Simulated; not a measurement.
# S2Si2Zr2, B3LYP: a self-consistent calculation at fixed positions

Program: an electronic-structure code (development build), plane waves with its own PAW datasets. The cell is strained, with displaced atoms. It was generated, and needn't be a real material.

## Input

Lengths are in Å, energies in eV and positions fractional. Keys for the starting density, mixing and convergence are left out.

```yaml
crystal:
  lattice:
    - [3.55167, -0.003764, 0.000343]
    - [-0.003764, 3.541822, -0.002806]
    - [0.000779, -0.006378, 8.052915]
  atoms:
    - { symbol: S, position: [0.988092, 0.483749, 0.637098] }
    - { symbol: S, position: [0.533106, 0.974903, 0.383978] }
    - { symbol: Si, position: [0.979192, 0.02106, 0.973972] }
    - { symbol: Si, position: [0.501367, 0.520294, 0.999297] }
    - { symbol: Zr, position: [0.969821, 0.527019, 0.278034] }
    - { symbol: Zr, position: [0.461176, 0.043832, 0.738872] }
kpoints:
  mp_grid: { grid: [3, 3, 1], shift: [0, 0, 0] }
magnetization:
  spin_polarized: false
scf:
  occupations: { method: fermi_dirac, width: 0.0145 }
hamiltonian:
  pseudopotentials: { kind: paw }
  xc: b3lyp
basis:
  ecutwfc: 420
```

## Result

The hybrid ran on the mesh above. Its free energy and density were then corrected to a 5×5×3 mesh, by adding the change that a BLYP run showed between the two meshes.

- Free energy: -11489.9614 eV per cell, -1914.9936 eV per atom (its zero depends on the PAW datasets)
- Valence electrons: 44
- k-points at the start of the run: 5
- Spin: not polarised

Electrons near each atom are the smooth valence density's integral over a sphere (radii in Å: S 1.32, Si 1.40, Zr 1.40). The spheres may overlap, only waves up to 11 Å⁻¹ are summed, and the values aren't ionic charges.

| Atom | Electrons |
|---|---|
| S 1 | 5.59 |
| S 2 | 5.60 |
| Si 3 | 3.72 |
| Si 4 | 3.67 |
| Zr 5 | 10.05 |
| Zr 6 | 10.27 |

Long-wave Fourier components of the smooth valence density, as its integral over the cell times exp(-iG·r), in electrons:

| h k l | d, Å | Re | Im |
|---|---|---|---|
| 0 0 1 | 8.053 | -3.35 | 1.22 |
| 0 0 2 | 4.027 | -11.3 | 2.30 |
| 1 0 0 | 3.552 | 0.06 | 0.84 |
| 0 1 0 | 3.542 | -0.12 | -0.57 |
| 1 0 1 | 3.250 | 2.54 | -8.49 |
| 1 0 -1 | 3.249 | -3.51 | 7.42 |
| 0 1 -1 | 3.244 | -3.05 | -8.63 |
| 0 1 1 | 3.240 | 3.88 | 8.12 |
| 0 0 3 | 2.684 | 7.91 | -0.81 |
| 1 0 2 | 2.664 | -1.21 | -1.20 |
| 1 0 -2 | 2.663 | 0.47 | 2.13 |
| 0 1 -2 | 2.662 | 1.39 | -1.51 |
| 0 1 2 | 2.657 | -0.70 | 2.79 |
| 1 -1 0 | 2.511 | -10.8 | -3.01 |

This state isn't known to be the ground state.
